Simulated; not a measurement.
# Y2O4Cu2, r2SCAN: a self-consistent calculation at fixed positions

Program: an electronic-structure code (development build), plane waves with its own PAW datasets. The cell is a slab in vacuum. It was generated, and needn't be a real material.

## Input

Lengths are in Å, energies in eV and positions fractional. Keys for the starting density, mixing and convergence are left out.

```yaml
crystal:
  lattice:
    - [3.595522, 0.0, 0.0]
    - [-0.190749, 11.119514, 0.0]
    - [0.0, 0.0, 19.0655444]
  atoms:
    - { symbol: "Y", position: [0.254095, 0.002552, 0.50355529] }
    - { symbol: "Y", position: [0.254374, 0.503079, 0.49945651] }
    - { symbol: O, position: [0.738753, 0.101064, 0.55127868] }
    - { symbol: O, position: [0.737522, 0.593098, 0.44603684] }
    - { symbol: O, position: [0.7595, 0.414718, 0.55416956] }
    - { symbol: O, position: [0.752648, 0.911906, 0.45011119] }
    - { symbol: Cu, position: [0.75115, 0.257846, 0.55222032] }
    - { symbol: Cu, position: [0.74478, 0.754151, 0.44583044] }
kpoints:
  mp_grid: { grid: [5, 2, 1], shift: [0.5, 0.5, 0.0] }
magnetization:
  spin_polarized: false
scf:
  occupations: { method: fermi_dirac }
  lower_state_search: "off"
hamiltonian:
  pseudopotentials: { kind: paw }
  xc: r2scan
efield:
  axis: 3
  dipole_correction: true
  amplitude: 0.128
basis:
  ecutwfc: 500
```

## Result

- Free energy: -23260.8625 eV per cell, -2907.6078 eV per atom (its zero depends on the PAW datasets)
- Energy extrapolated to zero smearing: -23260.8614 eV per cell
- Valence electrons: 84
- k-points at the start of the run: 5
- Spin: not polarised

Electrons near each atom are the smooth valence density's integral over a sphere (radii in Å: Y 1.40, O 0.95, Cu 1.40). The spheres may overlap, only waves up to 11 Å⁻¹ are summed, and the values aren't ionic charges.

| Atom | Electrons |
|---|---|
| Y 1 | 8.77 |
| Y 2 | 8.77 |
| O 3 | 5.74 |
| O 4 | 5.71 |
| O 5 | 5.74 |
| O 6 | 5.73 |
| Cu 7 | 19.44 |
| Cu 8 | 19.27 |

Long-wave Fourier components of the smooth valence density, as its integral over the cell times exp(-iG·r), in electrons:

| h k l | d, Å | Re | Im |
|---|---|---|---|
| 0 0 1 | 19.066 | -79.6 | 0.00 |
| 0 1 0 | 11.120 | -0.69 | -0.12 |
| 0 1 1 | 9.605 | 17.1 | -0.15 |
| 0 1 -1 | 9.605 | -15.9 | 0.50 |
| 0 0 2 | 9.533 | 67.3 | -0.06 |
| 0 1 2 | 7.237 | -30.7 | 0.27 |
| 0 1 -2 | 7.237 | 30.2 | -0.92 |
| 0 0 3 | 6.355 | -49.4 | 0.20 |
| 0 2 0 | 5.560 | -8.87 | 1.42 |
| 0 1 3 | 5.518 | 39.7 | -0.24 |
| 0 1 -3 | 5.518 | -40.0 | 1.28 |
| 0 2 1 | 5.337 | 7.26 | -1.04 |
| 0 2 -1 | 5.337 | 7.99 | -1.61 |
| 0 2 2 | 4.803 | -3.46 | 0.57 |

This state isn't known to be the ground state.
